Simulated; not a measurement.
# Al2N2, PBE: a self-consistent calculation at fixed positions

Program: an electronic-structure code (development build), plane waves with its own PAW datasets. The cell is strained, with displaced atoms. It was generated, and needn't be a real material.

## Input

Lengths are in Å, energies in eV and positions fractional. Keys for the starting density, mixing and convergence are left out.

```yaml
crystal:
  lattice:
    - [-1.976083, 4.002475, 2.046381]
    - [1.95581, -0.02279, 2.071688]
    - [1.929757, 1.976443, 0.003263]
  atoms:
    - { symbol: Al, position: [0.998382, 0.980631, 0.009159] }
    - { symbol: Al, position: [0.5038, 0.506073, 0.003541] }
    - { symbol: "N", position: [0.25067, 0.756461, 0.480714] }
    - { symbol: "N", position: [0.760136, 0.254606, 0.512891] }
kpoints:
  mp_grid: { grid: [4, 7, 8], shift: [0.0, 0.5, 0.5] }
magnetization:
  spin_polarized: false
scf:
  occupations: { method: gaussian, width: 0.0259 }
  lower_state_search: "off"
hamiltonian:
  pseudopotentials: { kind: paw }
  xc: pbe
basis:
  ecutwfc: 420
```

## Result

- Free energy: -1847.6230 eV per cell, -461.9057 eV per atom (its zero depends on the PAW datasets)
- Energy extrapolated to zero smearing: -1847.6230 eV per cell
- Valence electrons: 16
- k-points at the start of the run: 112
- Spin: not polarised

Electrons near each atom are the smooth valence density's integral over a sphere (radii in Å: Al 1.40, N 1.02). The spheres may overlap, only waves up to 11 Å⁻¹ are summed, and the values aren't ionic charges.

| Atom | Electrons |
|---|---|
| Al 1 | 3.69 |
| Al 2 | 3.52 |
| N 3 | 5.26 |
| N 4 | 5.27 |

Long-wave Fourier components of the smooth valence density, as its integral over the cell times exp(-iG·r), in electrons:

| h k l | d, Å | Re | Im |
|---|---|---|---|
| 1 0 0 | 4.629 | 0.27 | 0.03 |
| 0 1 0 | 2.480 | 0.04 | 0.03 |
| 1 0 1 | 2.396 | -0.76 | 0.01 |
| 0 1 1 | 2.358 | 0.55 | 0.01 |
| 1 -1 0 | 2.334 | -5.39 | -0.02 |
| 2 0 0 | 2.315 | -5.32 | 0.38 |
| 1 1 1 | 2.298 | -5.25 | 0.27 |
| 0 0 1 | 2.293 | -5.26 | -0.12 |
| 1 1 0 | 2.064 | 4.45 | -0.31 |
| 2 0 1 | 1.994 | 4.03 | -0.19 |
| 1 -1 -1 | 1.948 | 3.82 | -0.08 |
| 2 1 1 | 1.850 | -0.59 | 0.03 |
| 2 -1 0 | 1.832 | -0.24 | 0.00 |
| 1 0 -1 | 1.827 | 0.28 | -0.03 |

This state isn't known to be the ground state.
